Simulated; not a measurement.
# Cd12Y4, PBE: a self-consistent calculation at fixed positions

Program: an electronic-structure code (development build), plane waves with its own PAW datasets. The cell is a known structure type with other elements put in, then strained and with its atoms displaced. It was generated, and needn't be a real material.

## Input

Lengths are in Å, energies in eV and positions fractional. Keys for the starting density, mixing and convergence are left out.

```yaml
crystal:
  lattice:
    - [7.531056, 0.038537, 0.031669]
    - [0.025375, 4.691541, -0.030355]
    - [0.047863, -0.069675, 11.260785]
  atoms:
    - { symbol: Cd, position: [0.214545, 0.215974, 0.040979] }
    - { symbol: Cd, position: [0.278343, 0.726229, 0.539536] }
    - { symbol: Cd, position: [0.723854, 0.276477, 0.447358] }
    - { symbol: Cd, position: [0.806369, 0.727003, 0.956728] }
    - { symbol: Cd, position: [0.551196, 0.227577, 0.885887] }
    - { symbol: Cd, position: [0.97134, 0.743423, 0.407706] }
    - { symbol: Cd, position: [0.044875, 0.270664, 0.601483] }
    - { symbol: Cd, position: [0.47729, 0.708404, 0.090632] }
    - { symbol: "Y", position: [0.290988, 0.31835, 0.346342] }
    - { symbol: "Y", position: [0.209548, 0.750296, 0.831775] }
    - { symbol: "Y", position: [0.776026, 0.247006, 0.164076] }
    - { symbol: "Y", position: [0.715662, 0.736049, 0.662985] }
    - { symbol: Cd, position: [0.928168, 0.269976, 0.86309] }
    - { symbol: Cd, position: [0.586508, 0.772507, 0.359298] }
    - { symbol: Cd, position: [0.423349, 0.240556, 0.641691] }
    - { symbol: Cd, position: [0.089735, 0.768339, 0.135539] }
kpoints:
  mp_grid: { grid: [3, 4, 2], shift: [0.5, 0.5, 0.5] }
magnetization:
  spin_polarized: false
scf:
  occupations: { method: fermi_dirac }
  lower_state_search: "off"
hamiltonian:
  pseudopotentials: { kind: paw }
  xc: pbe
basis:
  ecutwfc: 420
```

## Result

- Free energy: -114451.5008 eV per cell, -7153.2188 eV per atom (its zero depends on the PAW datasets)
- Energy extrapolated to zero smearing: -114451.3619 eV per cell
- Valence electrons: 284
- k-points at the start of the run: 12
- Spin: not polarised

Electrons near each atom are the smooth valence density's integral over a sphere (radii in Å: Cd 1.40, Y 1.40). The spheres may overlap, only waves up to 11 Å⁻¹ are summed, and the values aren't ionic charges.

| Atom | Electrons |
|---|---|
| Cd 1 | 18.85 |
| Cd 2 | 18.91 |
| Cd 3 | 18.86 |
| Cd 4 | 18.90 |
| Cd 5 | 18.72 |
| Cd 6 | 18.77 |
| Cd 7 | 18.76 |
| Cd 8 | 18.73 |
| Y 9 | 8.76 |
| Y 10 | 8.73 |
| Y 11 | 8.72 |
| Y 12 | 8.71 |
| Cd 13 | 18.90 |
| Cd 14 | 18.84 |
| Cd 15 | 18.83 |
| Cd 16 | 18.84 |

Long-wave Fourier components of the smooth valence density, as the integral over the cell of the density times exp(-iG·r), in electrons:

| h k l | d, Å | Re | Im |
|---|---|---|---|
| 0 0 1 | 11.260 | -0.49 | 2.59 |
| 1 0 0 | 7.530 | 3.86 | 0.18 |
| 1 0 1 | 6.285 | 5.51 | 3.03 |
| 1 0 -1 | 6.235 | 1.95 | 0.80 |
| 0 0 2 | 5.630 | 54.5 | 3.83 |
| 0 1 0 | 4.691 | -9.51 | 0.53 |
| 1 0 2 | 4.528 | -46.8 | -1.72 |
| 1 0 -2 | 4.491 | 61.0 | -4.61 |
| 0 1 -1 | 4.350 | -39.1 | 0.60 |
| 0 1 1 | 4.311 | 51.9 | -0.31 |
| 1 1 0 | 4.001 | -0.46 | -0.28 |
| 1 -1 0 | 3.963 | -3.46 | -5.25 |
| 1 1 -1 | 3.777 | -9.42 | 0.46 |
| 2 0 0 | 3.765 | 8.56 | -7.34 |

This state isn't known to be the ground state.
